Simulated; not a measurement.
# YbS2Ni2, PBE +U with spin-orbit coupling: a self-consistent calculation at fixed positions

Program: an electronic-structure code (development build), plane waves with its own PAW datasets. The cell is a known structure type with other elements put in, at an estimated volume. It was generated, and needn't be a real material.

## Input

Lengths are in Å, energies in eV and positions fractional. Keys for the starting density, mixing and convergence are left out.

```yaml
crystal:
  lattice:
    - [0.0, 3.988689, 0.0]
    - [3.988689, 0.0, 0.0]
    - [1.994345, 1.994345, -4.851502]
  atoms:
    - { symbol: Yb, position: [0.0, 0.0, 0.0] }
    - { symbol: S, position: [0.375, 0.375, 0.25] }
    - { symbol: S, position: [0.625, 0.625, 0.75] }
    - { symbol: Ni, position: [0.75, 0.25, 0.5] }
    - { symbol: Ni, position: [0.25, 0.75, 0.5] }
kpoints:
  mp_grid: { grid: [5, 5, 4], shift: [0.0, 0.0, 0.5] }
magnetization:
  noncollinear: true
  spin_orbit: true
scf:
  occupations: { method: fermi_dirac, width: 0.0333 }
hamiltonian:
  pseudopotentials: { kind: paw_fr }
  xc: pbe
  hubbard:
    projectors: all-electron-ortho-atomic
    sites: [{ species: Yb, l: f, u: 2.21, j: 0.6 }]
basis:
  ecutwfc: 420
```

## Result

- Free energy: -27298.2591 eV per cell, -5459.6518 eV per atom (its zero depends on the PAW datasets)
- Energy extrapolated to zero smearing: -27298.2525 eV per cell
- Valence electrons: 72
- k-points at the start of the run: 30
- Spin: spinor wavefunctions, with every site's spin moment under 0.01 μB

Electrons near each atom are the smooth valence density's integral over a sphere (radii in Å: Yb 1.40, S 1.32, Ni 1.38). The spheres may overlap, only waves up to 11 Å⁻¹ are summed, and the values aren't ionic charges.

| Atom | Electrons |
|---|---|
| Yb 1 | 22.06 |
| S 2 | 5.54 |
| S 3 | 5.54 |
| Ni 4 | 17.80 |
| Ni 5 | 17.80 |

Eigenvalues of the Hubbard occupation matrices (spin and orbital together):

- Yb 1 4f: 0.96 0.96 0.96 0.96 0.98 0.98 0.98 0.98 1.00 1.00 1.00 1.00 1.00 1.00

Long-wave Fourier components of the smooth valence density, as its integral over the cell times exp(-iG·r), in electrons:

| h k l | d, Å | Re | Im |
|---|---|---|---|
| 0 0 1 | 4.851 | -11.8 | 0.00 |
| 0 1 1 | 3.689 | 13.4 | 0.00 |
| 1 0 1 | 3.689 | 13.4 | 0.00 |
| 0 1 0 | 3.689 | 13.4 | 0.00 |
| 1 0 0 | 3.689 | 13.4 | 0.00 |
| 1 1 1 | 2.820 | -5.98 | 0.00 |
| 1 -1 0 | 2.820 | -5.98 | 0.00 |
| 0 1 2 | 2.512 | 17.1 | 0.00 |
| 0 1 -1 | 2.512 | 17.1 | 0.00 |
| 1 0 2 | 2.512 | 17.1 | 0.00 |
| 1 0 -1 | 2.512 | 17.1 | 0.00 |
| 1 -1 1 | 2.438 | 38.6 | 0.00 |
| 1 -1 -1 | 2.438 | 38.6 | 0.00 |
| 1 1 0 | 2.438 | 38.6 | 0.00 |

This state isn't known to be the ground state.
